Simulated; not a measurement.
# Ge8Li4Ca4, PBE: a self-consistent calculation at fixed positions

Program: an electronic-structure code (development build), plane waves with its own PAW datasets. The cell is strained, with displaced atoms. It was generated, and needn't be a real material.

## Input

Lengths are in Å, energies in eV and positions fractional. Keys for the starting density, mixing and convergence are left out.

```yaml
crystal:
  lattice:
    - [7.816012, -0.020146, 0.001559]
    - [-0.009811, 3.987064, 0.035072]
    - [0.002081, 0.096114, 10.887222]
  atoms:
    - { symbol: Ge, position: [0.660262, 0.258745, 0.6739] }
    - { symbol: Ge, position: [0.84299, 0.743522, 0.176936] }
    - { symbol: Ge, position: [0.160583, 0.245798, 0.819534] }
    - { symbol: Ge, position: [0.341542, 0.753446, 0.323021] }
    - { symbol: Li, position: [0.99384, 0.256024, 0.61916] }
    - { symbol: Li, position: [0.506637, 0.746368, 0.119097] }
    - { symbol: Li, position: [0.493671, 0.255988, 0.879808] }
    - { symbol: Li, position: [0.006257, 0.758788, 0.381555] }
    - { symbol: Ge, position: [0.229863, 0.256071, 0.439333] }
    - { symbol: Ge, position: [0.272269, 0.746472, 0.93375] }
    - { symbol: Ge, position: [0.725995, 0.246582, 0.066651] }
    - { symbol: Ge, position: [0.771911, 0.747801, 0.560563] }
    - { symbol: Ca, position: [0.13652, 0.241827, 0.129694] }
    - { symbol: Ca, position: [0.367255, 0.73899, 0.633744] }
    - { symbol: Ca, position: [0.640826, 0.246832, 0.364362] }
    - { symbol: Ca, position: [0.864118, 0.749329, 0.860795] }
kpoints:
  mp_grid: { grid: [3, 5, 2], shift: [0.0, 0.5, 0.0] }
magnetization:
  spin_polarized: false
scf:
  occupations: { method: fermi_dirac }
  lower_state_search: "off"
hamiltonian:
  pseudopotentials: { kind: paw }
  xc: pbe
basis:
  ecutwfc: 420
```

## Result

- Free energy: -42454.3971 eV per cell, -2653.3998 eV per atom (its zero depends on the PAW datasets)
- Energy extrapolated to zero smearing: -42454.3201 eV per cell
- Valence electrons: 164
- k-points at the start of the run: 16
- Spin: not polarised

Electrons near each atom are the smooth valence density's integral over a sphere (radii in Å: Ge 1.40, Li 1.40, Ca 1.40). The spheres may overlap, only waves up to 11 Å⁻¹ are summed, and the values aren't ionic charges.

| Atom | Electrons |
|---|---|
| Ge 1 | 13.01 |
| Ge 2 | 13.01 |
| Ge 3 | 13.00 |
| Ge 4 | 12.98 |
| Li 5 | 2.83 |
| Li 6 | 2.82 |
| Li 7 | 2.81 |
| Li 8 | 2.81 |
| Ge 9 | 12.97 |
| Ge 10 | 12.99 |
| Ge 11 | 13.00 |
| Ge 12 | 13.00 |
| Ca 13 | 8.42 |
| Ca 14 | 8.44 |
| Ca 15 | 8.43 |
| Ca 16 | 8.43 |

Long-wave Fourier components of the smooth valence density, as its integral over the cell times exp(-iG·r), in electrons:

| h k l | d, Å | Re | Im |
|---|---|---|---|
| 0 0 1 | 10.886 | -0.89 | 0.29 |
| 1 0 0 | 7.816 | -0.22 | 0.15 |
| 1 0 1 | 6.350 | 13.8 | -0.35 |
| 1 0 -1 | 6.348 | 11.8 | -0.68 |
| 0 0 2 | 5.443 | 1.28 | -0.79 |
| 1 0 2 | 4.468 | 41.9 | -0.22 |
| 1 0 -2 | 4.466 | -42.7 | -0.15 |
| 0 1 0 | 3.987 | -1.22 | 0.01 |
| 2 0 0 | 3.908 | -55.9 | 0.41 |
| 0 1 1 | 3.765 | 9.34 | -0.98 |
| 0 1 -1 | 3.722 | -7.51 | 1.10 |
| 2 0 1 | 3.679 | 11.3 | -0.48 |
| 2 0 -1 | 3.678 | -9.91 | -0.38 |
| 0 0 3 | 3.629 | -1.90 | -0.92 |

This state isn't known to be the ground state.
